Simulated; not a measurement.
# CuS2, a composed functional: a self-consistent calculation at fixed positions

Program: an electronic-structure code (development build), plane waves with its own PAW datasets. The cell is a known structure type with other elements put in, at an estimated volume. It was generated, and needn't be a real material.

## Input

Lengths are in Å, energies in eV and positions fractional. Keys for the starting density, mixing and convergence are left out.

```yaml
crystal:
  lattice:
    - [3.22355474, 0.0, 0.0]
    - [-1.61177737, 2.7916832, 0.0]
    - [0.0, 0.0, 4.57514344]
  atoms:
    - { symbol: Cu, position: [0.0, 0.0, 0.0], spin: 1.0 }
    - { symbol: S, position: [0.3333, 0.6667, 0.7121], spin: 0.0 }
    - { symbol: S, position: [0.6667, 0.3333, 0.2879], spin: 0.0 }
kpoints:
  mp_grid: { grid: [4, 4, 2], shift: [0, 0, 0] }
magnetization:
  spin_polarized: true
scf:
  occupations: { method: fermi_dirac }
  lower_state_search: full
hamiltonian:
  pseudopotentials: { kind: paw }
  xc: { exchange: pbe, correlation: pbe, exx: { coeff: 0.26 } }
basis:
  ecutwfc: 420
```

## Result

The hybrid ran on the mesh above. Its free energy and density were then corrected to a 6×6×4 mesh, by adding the change that a PBE run showed between the two meshes.

- Free energy: -8428.2929 eV per cell, -2809.4310 eV per atom (its zero depends on the PAW datasets)
- Valence electrons: 31
- Spin: collinear
- Total spin moment of the cell: about 0.1 μB

Electrons near each atom are the smooth valence density's integral over a sphere (radii in Å: Cu 1.40, S 1.32). The spheres may overlap, only waves up to 11 Å⁻¹ are summed, and the values aren't ionic charges. The spin moments are the program's own, from other spheres that don't overlap.

| Atom | Electrons | Spin moment, μB |
|---|---|---|
| Cu 1 | 19.29 | 0.02 |
| S 2 | 5.32 | 0.00 |
| S 3 | 5.33 | 0.03 |

Long-wave Fourier components of the smooth valence density, as the integral over the cell of the density times exp(-iG·r), in electrons:

| h k l | d, Å | Re | Im |
|---|---|---|---|
| 0 0 1 | 4.575 | 14.8 | 0.00 |
| 0 1 0 | 2.792 | 11.8 | 0.00 |
| 1 0 0 | 2.792 | 11.8 | 0.00 |
| 1 -1 0 | 2.792 | 11.8 | 0.00 |
| 0 1 1 | 2.383 | 10.7 | 0.00 |
| 0 1 -1 | 2.383 | 15.8 | 0.00 |
| 1 0 1 | 2.383 | 15.8 | 0.00 |
| 1 0 -1 | 2.383 | 10.7 | -0.01 |
| 1 -1 1 | 2.383 | 10.7 | 0.00 |
| 1 -1 -1 | 2.383 | 15.8 | 0.00 |
| 0 0 2 | 2.288 | 10.1 | 0.00 |
| 0 1 2 | 1.769 | 10.9 | 0.00 |
| 0 1 -2 | 1.769 | 10.3 | 0.00 |
| 1 0 2 | 1.769 | 10.3 | 0.00 |

This state isn't known to be the ground state. The atoms' spin moments are those before the correction to the finer mesh.
